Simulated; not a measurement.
# F6VHfBe, PBE: a self-consistent calculation at fixed positions

Program: an electronic-structure code (development build), plane waves with its own PAW datasets. The cell is a crystal's, with a point defect. It was generated, and needn't be a real material.

## Input

Lengths are in Å, energies in eV and positions fractional. Keys for the starting density, mixing and convergence are left out.

```yaml
crystal:
  lattice:
    - [0.059276, 4.164737, 4.089371]
    - [4.108874, 0.018733, 4.129914]
    - [4.058148, 4.154554, 0.069459]
  atoms:
    - { symbol: F, position: [0.23923, 0.259722, 0.762986] }
    - { symbol: F, position: [0.764245, 0.762158, 0.247387] }
    - { symbol: F, position: [0.739672, 0.267333, 0.264245] }
    - { symbol: F, position: [0.238608, 0.751074, 0.757877] }
    - { symbol: F, position: [0.226698, 0.772817, 0.244272] }
    - { symbol: F, position: [0.77384, 0.234716, 0.758329] }
    - { symbol: V, position: [0.492779, 0.497983, 0.494802] }
    - { symbol: Hf, position: [0.981406, 0.00255, 0.00599] }
    - { symbol: Be, position: [0.793374, 0.838554, 0.713243] }
kpoints:
  mp_grid: { grid: [4, 4, 4], shift: [0.0, 0.5, 0.5] }
magnetization:
  spin_polarized: false
scf:
  occupations: { method: fermi_dirac }
  lower_state_search: "off"
hamiltonian:
  pseudopotentials: { kind: paw }
  xc: pbe
basis:
  ecutwfc: 420
```

## Result

- Free energy: -23579.6034 eV per cell, -2619.9559 eV per atom (its zero depends on the PAW datasets)
- Energy extrapolated to zero smearing: -23579.4227 eV per cell
- Valence electrons: 83
- k-points at the start of the run: 32
- Spin: not polarised

Electrons near each atom are the smooth valence density's integral over a sphere (radii in Å: F 0.96, V 1.40, Hf 1.40, Be 1.31). The spheres may overlap, only waves up to 11 Å⁻¹ are summed, and the values aren't ionic charges.

| Atom | Electrons |
|---|---|
| F 1 | 6.74 |
| F 2 | 6.80 |
| F 3 | 6.77 |
| F 4 | 6.75 |
| F 5 | 6.74 |
| F 6 | 6.78 |
| V 7 | 12.29 |
| Hf 8 | 24.69 |
| Be 9 | 1.23 |

Long-wave Fourier components of the smooth valence density, as its integral over the cell times exp(-iG·r), in electrons:

| h k l | d, Å | Re | Im |
|---|---|---|---|
| 1 1 1 | 4.783 | 10.8 | -0.71 |
| 0 1 0 | 4.754 | 12.4 | 0.57 |
| 1 0 0 | 4.690 | 13.9 | 3.04 |
| 0 0 1 | 4.674 | 11.6 | 0.01 |
| 1 0 1 | 4.150 | 41.7 | 1.96 |
| 1 1 0 | 4.074 | 41.5 | 4.01 |
| 0 1 1 | 4.053 | 41.3 | -0.41 |
| 2 1 1 | 2.917 | 14.7 | 5.73 |
| 1 2 1 | 2.913 | 14.8 | 3.94 |
| 1 1 2 | 2.902 | 14.7 | 1.61 |
| 0 1 -1 | 2.897 | 14.8 | 0.66 |
| 1 -1 0 | 2.897 | 15.0 | 1.67 |
| 1 0 -1 | 2.835 | 14.4 | 0.94 |
| 2 1 2 | 2.506 | 5.10 | 1.19 |

This state isn't known to be the ground state.
